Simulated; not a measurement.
# Cs4As6, PBE with spin-orbit coupling: a self-consistent calculation at fixed positions

Program: an electronic-structure code (development build), plane waves with its own PAW datasets. The cell is a known structure type with other elements put in, at an estimated volume. It was generated, and needn't be a real material.

## Input

Lengths are in Å, energies in eV and positions fractional. Keys for the starting density, mixing and convergence are left out.

```yaml
crystal:
  lattice:
    - [-5.100535, 0.0, 4.827402]
    - [5.100535, 0.0, 4.827402]
    - [0.0, 7.671774, 4.827402]
  atoms:
    - { symbol: Cs, position: [0.75, 0.25, 0.5] }
    - { symbol: Cs, position: [0.25, 0.75, 0.5] }
    - { symbol: As, position: [0.1246, 0.1246, 0.1424] }
    - { symbol: As, position: [0.267, 0.267, 0.8576] }
    - { symbol: As, position: [0.8754, 0.8754, 0.8576] }
    - { symbol: As, position: [0.733, 0.733, 0.1424] }
    - { symbol: As, position: [0.8565, 0.8565, 0.287] }
    - { symbol: As, position: [0.1435, 0.1435, 0.713] }
    - { symbol: Cs, position: [0.71227, 0.28773, 0.0] }
    - { symbol: Cs, position: [0.28773, 0.71227, 0.0] }
kpoints:
  mp_grid: { grid: [3, 3, 3], shift: [0.0, 0.0, 0.5] }
magnetization:
  noncollinear: true
  spin_orbit: true
scf:
  occupations: { method: fermi_dirac }
hamiltonian:
  pseudopotentials: { kind: paw_fr }
  xc: pbe
basis:
  ecutwfc: 420
```

## Result

- Free energy: -51840.3191 eV per cell, -5184.0319 eV per atom (its zero depends on the PAW datasets)
- Energy extrapolated to zero smearing: -51840.3172 eV per cell
- Valence electrons: 126
- k-points at the start of the run: 27 (the crystal's symmetry wasn't imposed)
- Spin: spinor wavefunctions, with every site's spin moment under 0.01 μB

Electrons near each atom are the smooth valence density's integral over a sphere (radii in Å: Cs 1.40, As 1.40). The spheres may overlap, only waves up to 11 Å⁻¹ are summed, and the values aren't ionic charges.

| Atom | Electrons |
|---|---|
| Cs 1 | 6.69 |
| Cs 2 | 6.69 |
| As 3 | 14.47 |
| As 4 | 14.47 |
| As 5 | 14.47 |
| As 6 | 14.47 |
| As 7 | 14.45 |
| As 8 | 14.45 |
| Cs 9 | 6.71 |
| Cs 10 | 6.71 |

Long-wave Fourier components of the smooth valence density, as its integral over the cell times exp(-iG·r), in electrons:

| h k l | d, Å | Re | Im |
|---|---|---|---|
| 0 0 1 | 7.672 | 28.7 | 0.00 |
| 0 1 0 | 6.378 | 30.1 | 0.00 |
| 0 1 1 | 6.378 | 30.1 | 0.00 |
| 1 0 0 | 6.378 | 30.1 | 0.00 |
| 1 0 1 | 6.378 | 30.1 | 0.00 |
| 1 -1 0 | 5.101 | 55.0 | 0.00 |
| 1 1 1 | 4.827 | -14.3 | 0.00 |
| 1 -1 1 | 4.247 | 25.6 | 0.00 |
| 1 -1 -1 | 4.247 | 25.6 | 0.00 |
| 0 1 2 | 4.132 | -20.5 | 0.00 |
| 0 1 -1 | 4.132 | -20.5 | 0.00 |
| 1 0 2 | 4.132 | -20.5 | 0.00 |
| 1 0 -1 | 4.132 | -20.5 | 0.00 |
| 1 1 0 | 4.086 | -9.83 | 0.00 |

This state isn't known to be the ground state.
